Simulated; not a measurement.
# Ag2N2Mn6, PBE: a self-consistent calculation at fixed positions

Program: an electronic-structure code (development build), plane waves with its own PAW datasets. The cell is strained, with displaced atoms. It was generated, and needn't be a real material.

## Input

Lengths are in Å, energies in eV and positions fractional. Keys for the starting density, mixing and convergence are left out.

```yaml
crystal:
  lattice:
    - [4.096885, 0.021142, -3.994059]
    - [0.005094, 3.969429, -0.016048]
    - [4.142111, -0.010954, 4.039284]
  atoms:
    - { symbol: Ag, position: [0.999493, 0.968258, 0.988491] }
    - { symbol: Ag, position: [0.47857, 0.974621, 0.495044] }
    - { symbol: "N", position: [0.984993, 0.496213, 0.507471] }
    - { symbol: "N", position: [0.506104, 0.511526, 0.022536] }
    - { symbol: Mn, position: [0.252058, 0.469825, 0.738957] }
    - { symbol: Mn, position: [0.756718, 0.495272, 0.272555] }
    - { symbol: Mn, position: [0.001047, 0.026326, 0.461726] }
    - { symbol: Mn, position: [0.475799, 0.929627, 0.99749] }
    - { symbol: Mn, position: [0.245118, 0.491575, 0.268676] }
    - { symbol: Mn, position: [0.752634, 0.484893, 0.764688] }
kpoints:
  mp_grid: { grid: [3, 5, 3], shift: [0.0, 0.0, 0.0] }
magnetization:
  spin_polarized: false
scf:
  occupations: { method: fermi_dirac }
  lower_state_search: "off"
hamiltonian:
  pseudopotentials: { kind: paw }
  xc: pbe
basis:
  ecutwfc: 420
```

## Result

- Free energy: -39338.2554 eV per cell, -3933.8255 eV per atom (its zero depends on the PAW datasets)
- Energy extrapolated to zero smearing: -39337.9202 eV per cell
- Valence electrons: 138
- k-points at the start of the run: 23
- Spin: not polarised

Electrons near each atom are the smooth valence density's integral over a sphere (radii in Å: Ag 1.40, N 1.02, Mn 1.40). The spheres may overlap, only waves up to 11 Å⁻¹ are summed, and the values aren't ionic charges.

| Atom | Electrons |
|---|---|
| Ag 1 | 18.16 |
| Ag 2 | 18.19 |
| N 3 | 5.07 |
| N 4 | 5.10 |
| Mn 5 | 14.47 |
| Mn 6 | 14.73 |
| Mn 7 | 14.81 |
| Mn 8 | 15.12 |
| Mn 9 | 14.72 |
| Mn 10 | 14.62 |

Long-wave Fourier components of the smooth valence density, as its integral over the cell times exp(-iG·r), in electrons:

| h k l | d, Å | Re | Im |
|---|---|---|---|
| 0 0 1 | 5.784 | -2.86 | -2.58 |
| 1 0 0 | 5.720 | 1.32 | -3.75 |
| 1 0 1 | 4.119 | -1.79 | 0.12 |
| 1 0 -1 | 4.016 | -1.63 | 3.38 |
| 0 1 0 | 3.969 | -3.49 | 4.29 |
| 0 1 -1 | 3.279 | 0.30 | 8.96 |
| 1 1 0 | 3.273 | -0.08 | -10.2 |
| 0 1 1 | 3.267 | 3.49 | 6.08 |
| 1 -1 0 | 3.249 | 0.52 | 2.37 |
| 0 0 2 | 2.892 | 10.1 | 12.1 |
| 1 1 1 | 2.862 | 11.6 | -1.28 |
| 2 0 0 | 2.860 | 9.58 | 7.39 |
| 1 -1 1 | 2.855 | 11.6 | -2.82 |
| 1 1 -1 | 2.835 | 12.6 | 2.50 |

This state isn't known to be the ground state.
